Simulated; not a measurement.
# Ba2Al2Ge2H2, a composed functional: a self-consistent calculation at fixed positions

Program: an electronic-structure code (development build), plane waves with its own PAW datasets. The cell is strained, with displaced atoms. It was generated, and needn't be a real material.

## Input

Lengths are in Å, energies in eV and positions fractional. Keys for the starting density, mixing and convergence are left out.

```yaml
crystal:
  lattice:
    - [6.363243, 3.668831, -0.025754]
    - [-2.116932, 3.661645, -0.009579]
    - [-0.009709, -0.018884, 5.089609]
  atoms:
    - { symbol: Ba, position: [0.997155, 0.004865, 0.005049] }
    - { symbol: Ba, position: [0.492757, 0.494259, 0.00162] }
    - { symbol: Al, position: [0.338193, 0.012583, 0.54403] }
    - { symbol: Al, position: [0.828999, 0.516826, 0.530148] }
    - { symbol: Ge, position: [0.168935, 0.498904, 0.461708] }
    - { symbol: Ge, position: [0.670494, 0.987139, 0.465549] }
    - { symbol: H, position: [0.334125, 0.998713, 0.868194] }
    - { symbol: H, position: [0.837185, 0.495174, 0.869737] }
kpoints:
  mp_grid: { grid: [2, 3, 2], shift: [0, 0, 0] }
magnetization:
  spin_polarized: false
scf:
  occupations: { method: gaussian, width: 0.0112 }
hamiltonian:
  pseudopotentials: { kind: paw }
  xc: { exchange: pbe, correlation: pbe, exx: { coeff: 0.169 } }
basis:
  ecutwfc: 420
```

## Result

The hybrid ran on the mesh above. Its free energy and density were then corrected to a 3×4×4 mesh, by adding the change that a PBE run showed between the two meshes.

- Free energy: -21606.9448 eV per cell, -2700.8681 eV per atom (its zero depends on the PAW datasets)
- Valence electrons: 56
- k-points at the start of the run: 8
- Spin: not polarised

Electrons near each atom are the smooth valence density's integral over a sphere (radii in Å: Ba 1.40, Al 1.40, Ge 1.40, H 0.66). The spheres may overlap, only waves up to 11 Å⁻¹ are summed, and the values aren't ionic charges.

| Atom | Electrons |
|---|---|
| Ba 1 | 7.41 |
| Ba 2 | 7.41 |
| Al 3 | 2.36 |
| Al 4 | 2.34 |
| Ge 5 | 13.17 |
| Ge 6 | 13.23 |
| H 7 | 0.72 |
| H 8 | 0.70 |

Long-wave Fourier components of the smooth valence density, as its integral over the cell times exp(-iG·r), in electrons:

| h k l | d, Å | Re | Im |
|---|---|---|---|
| 1 0 0 | 7.345 | 0.03 | -0.11 |
| 0 0 1 | 5.090 | -12.6 | -3.65 |
| 0 1 0 | 4.229 | -0.03 | 0.50 |
| 1 0 -1 | 4.197 | 0.14 | 0.02 |
| 1 0 1 | 4.170 | -0.13 | -0.63 |
| 2 0 0 | 3.672 | -4.00 | -14.7 |
| 1 -1 0 | 3.667 | -2.01 | 16.6 |
| 1 1 0 | 3.663 | -3.95 | 15.8 |
| 0 1 -1 | 3.260 | -0.20 | -1.26 |
| 0 1 1 | 3.246 | 0.13 | -0.80 |
| 2 0 -1 | 2.988 | 21.8 | 14.9 |
| 1 1 -1 | 2.984 | 11.7 | -17.5 |
| 1 -1 1 | 2.976 | 20.1 | -15.6 |
| 1 -1 -1 | 2.975 | 9.82 | -17.9 |

This state isn't known to be the ground state.
